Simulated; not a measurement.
# Na2PdO3, r2SCAN: a self-consistent calculation at fixed positions

Program: an electronic-structure code (development build), plane waves with its own PAW datasets. The cell is a known structure type with other elements put in, then strained and with its atoms displaced. It was generated, and needn't be a real material.

## Input

Lengths are in Å, energies in eV and positions fractional. Keys for the starting density, mixing and convergence are left out.

```yaml
crystal:
  lattice:
    - [0.041899, -0.031647, 3.491294]
    - [0.022194, -3.719719, 0.033658]
    - [6.105252, 1.839414, -1.689654]
  atoms:
    - { symbol: Na, position: [0.35331, 0.350541, 0.707017] }
    - { symbol: Na, position: [0.647425, 0.644611, 0.292209] }
    - { symbol: Pd, position: [0.004578, 0.000329, 0.00274] }
    - { symbol: O, position: [0.003309, 0.502382, 0.998534] }
    - { symbol: O, position: [0.156098, 0.148944, 0.303536] }
    - { symbol: O, position: [0.842548, 0.850068, 0.692983] }
kpoints:
  mp_grid: { grid: [5, 5, 3], shift: [0.0, 0.5, 0.5] }
magnetization:
  spin_polarized: false
scf:
  occupations: { method: fermi_dirac }
  lower_state_search: "off"
hamiltonian:
  pseudopotentials: { kind: paw }
  xc: r2scan
basis:
  ecutwfc: 500
```

## Result

- Free energy: -11666.2360 eV per cell, -1944.3727 eV per atom (its zero depends on the PAW datasets)
- Energy extrapolated to zero smearing: -11666.1330 eV per cell
- Valence electrons: 54
- k-points at the start of the run: 38
- Spin: not polarised

Electrons near each atom are the smooth valence density's integral over a sphere (radii in Å: Na 1.40, Pd 1.40, O 0.95). The spheres may overlap, only waves up to 11 Å⁻¹ are summed, and the values aren't ionic charges.

| Atom | Electrons |
|---|---|
| Na 1 | 8.31 |
| Na 2 | 8.32 |
| Pd 3 | 18.30 |
| O 4 | 5.79 |
| O 5 | 5.61 |
| O 6 | 5.58 |

Long-wave Fourier components of the smooth valence density, as its integral over the cell times exp(-iG·r), in electrons:

| h k l | d, Å | Re | Im |
|---|---|---|---|
| 0 0 1 | 6.136 | 13.3 | -0.26 |
| 0 1 0 | 3.571 | 5.21 | -0.07 |
| 0 1 -1 | 3.548 | 4.74 | 0.16 |
| 1 0 0 | 3.378 | 14.1 | -0.41 |
| 1 0 -1 | 3.336 | 14.2 | -0.29 |
| 0 0 2 | 3.068 | -2.40 | -0.53 |
| 0 1 1 | 2.768 | 10.4 | -0.09 |
| 0 1 -2 | 2.736 | 10.2 | 0.77 |
| 1 0 1 | 2.687 | 18.2 | -0.65 |
| 1 0 -2 | 2.624 | 18.0 | -0.05 |
| 1 1 -1 | 2.568 | 26.3 | 0.15 |
| 1 -1 0 | 2.523 | 25.9 | -0.44 |
| 1 1 0 | 2.391 | -0.35 | -0.22 |
| 1 1 -2 | 2.348 | -0.08 | 0.25 |

This state isn't known to be the ground state.
